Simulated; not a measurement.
# Ga4Pr2, PBE: a self-consistent calculation at fixed positions

Program: an electronic-structure code (development build), plane waves with its own PAW datasets. The cell is strained, with displaced atoms. It was generated, and needn't be a real material.

## Input

Lengths are in Å, energies in eV and positions fractional. Keys for the starting density, mixing and convergence are left out.

```yaml
crystal:
  lattice:
    - [6.522434, 3.761615, -0.009183]
    - [-2.173974, 3.761319, 0.002972]
    - [-0.006079, -7.7e-05, 4.351616]
  atoms:
    - { symbol: Ga, position: [0.181415, 0.518577, 0.516966], spin: 0.0 }
    - { symbol: Ga, position: [0.670982, 0.995976, 0.508994], spin: 0.0 }
    - { symbol: Ga, position: [0.345032, 0.037022, 0.507012], spin: 0.0 }
    - { symbol: Ga, position: [0.838682, 0.470133, 0.511277], spin: 0.0 }
    - { symbol: Pr, position: [0.000665, 0.013969, 0.009878], spin: 2.0 }
    - { symbol: Pr, position: [0.495013, 0.523357, 0.962023], spin: -2.0 }
kpoints:
  mp_grid: { grid: [3, 4, 4], shift: [0.5, 0.0, 0.0] }
magnetization:
  spin_polarized: true
scf:
  occupations: { method: fermi_dirac }
hamiltonian:
  pseudopotentials: { kind: paw }
  xc: pbe
basis:
  ecutwfc: 420
```

## Result

- Free energy: -29004.7590 eV per cell, -4834.1265 eV per atom (its zero depends on the PAW datasets)
- Energy extrapolated to zero smearing: -29004.5562 eV per cell
- Valence electrons: 78
- k-points at the start of the run: 26
- Spin: collinear
- Total spin moment of the cell: about 0.0 μB

Electrons near each atom are the smooth valence density's integral over a sphere (radii in Å: Ga 1.40, Pr 1.40). The spheres may overlap, only waves up to 11 Å⁻¹ are summed, and the values aren't ionic charges. The spin moments are the program's own, from other spheres that don't overlap.

| Atom | Electrons | Spin moment, μB |
|---|---|---|
| Ga 1 | 12.17 | 0.00 |
| Ga 2 | 12.18 | 0.00 |
| Ga 3 | 12.20 | 0.00 |
| Ga 4 | 12.14 | 0.00 |
| Pr 5 | 10.33 | 2.19 |
| Pr 6 | 10.39 | -2.14 |

Long-wave Fourier components of the smooth valence density, as its integral over the cell times exp(-iG·r), in electrons:

| h k l | d, Å | Re | Im |
|---|---|---|---|
| 1 0 0 | 7.529 | -1.12 | -0.49 |
| 0 0 1 | 4.352 | -26.3 | 4.49 |
| 0 1 0 | 4.344 | 0.01 | -2.49 |
| 1 0 -1 | 3.772 | 0.86 | 1.71 |
| 2 0 0 | 3.765 | -5.82 | 2.77 |
| 1 -1 0 | 3.764 | -5.98 | 2.70 |
| 1 0 1 | 3.764 | 1.46 | -2.12 |
| 1 1 0 | 3.761 | -4.87 | 0.63 |
| 0 1 1 | 3.077 | 0.01 | 0.43 |
| 0 1 -1 | 3.072 | 0.31 | 5.26 |
| 2 0 -1 | 2.850 | 27.7 | -1.38 |
| 1 -1 -1 | 2.850 | 28.4 | 1.07 |
| 2 -1 0 | 2.846 | -2.71 | -1.89 |
| 1 1 -1 | 2.846 | 27.3 | -2.71 |

This state isn't known to be the ground state. An open f shell has many self-consistent states, and a run often ends in a higher one.
